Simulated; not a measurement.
# Rb2InNaF6, a composed functional: a self-consistent calculation at fixed positions

Program: an electronic-structure code (development build), plane waves with its own PAW datasets. The cell is a known structure type with other elements put in, at an estimated volume. It was generated, and needn't be a real material.

## Input

Lengths are in Å, energies in eV and positions fractional. Keys for the starting density, mixing and convergence are left out.

```yaml
crystal:
  lattice:
    - [0.0, 4.511577, 4.511577]
    - [4.511577, 0.0, 4.511577]
    - [4.511577, 4.511577, 0.0]
  atoms:
    - { symbol: Rb, position: [0.25, 0.25, 0.25] }
    - { symbol: Rb, position: [0.75, 0.75, 0.75] }
    - { symbol: In, position: [0.0, 0.0, 0.0] }
    - { symbol: Na, position: [0.5, 0.5, 0.5] }
    - { symbol: F, position: [0.771, 0.229, 0.229] }
    - { symbol: F, position: [0.229, 0.771, 0.229] }
    - { symbol: F, position: [0.229, 0.771, 0.771] }
    - { symbol: F, position: [0.771, 0.229, 0.771] }
    - { symbol: F, position: [0.229, 0.229, 0.771] }
    - { symbol: F, position: [0.771, 0.771, 0.229] }
kpoints:
  mp_grid: { grid: [2, 2, 2], shift: [0, 0, 0] }
magnetization:
  spin_polarized: false
scf:
  occupations: { method: fermi_dirac }
hamiltonian:
  pseudopotentials: { kind: paw }
  xc:
    exchange: pbe
    correlation: pbe
    exx: { coeff: 0.458, omega: 0.263 }
basis:
  ecutwfc: 420
```

## Result

The hybrid ran on the mesh above. Its free energy and density were then corrected to a 4×4×4 mesh, by adding the change that a PBE run showed between the two meshes.

- Free energy: -18494.5929 eV per cell, -1849.4593 eV per atom (its zero depends on the PAW datasets)
- Valence electrons: 82
- k-points at the start of the run: 3
- Spin: not polarised

Electrons near each atom are the smooth valence density's integral over a sphere (radii in Å: Rb 1.40, In 1.40, Na 1.40, F 0.96). The spheres may overlap, only waves up to 11 Å⁻¹ are summed, and the values aren't ionic charges.

| Atom | Electrons |
|---|---|
| Rb 1 | 7.44 |
| Rb 2 | 7.44 |
| In 3 | 11.70 |
| Na 4 | 8.21 |
| F 5 | 6.77 |
| F 6 | 6.77 |
| F 7 | 6.77 |
| F 8 | 6.77 |
| F 9 | 6.77 |
| F 10 | 6.77 |

Long-wave Fourier components of the smooth valence density, as its integral over the cell times exp(-iG·r), in electrons:

| h k l | d, Å | Re | Im |
|---|---|---|---|
| 0 1 0 | 5.210 | 7.65 | 0.00 |
| 1 0 0 | 5.210 | 7.65 | 0.00 |
| 1 1 1 | 5.210 | 7.65 | 0.00 |
| 0 0 1 | 5.210 | 7.65 | 0.00 |
| 0 1 1 | 4.512 | 18.4 | 0.00 |
| 1 0 1 | 4.512 | 18.4 | 0.00 |
| 1 1 0 | 4.512 | 18.4 | 0.00 |
| 1 -1 0 | 3.190 | 12.9 | 0.00 |
| 1 2 1 | 3.190 | 12.9 | 0.00 |
| 2 1 1 | 3.190 | 12.9 | 0.00 |
| 0 1 -1 | 3.190 | 12.9 | 0.00 |
| 1 0 -1 | 3.190 | 12.9 | 0.00 |
| 1 1 2 | 3.190 | 12.9 | 0.00 |
| 0 1 2 | 2.721 | -0.79 | 0.00 |

This state isn't known to be the ground state.
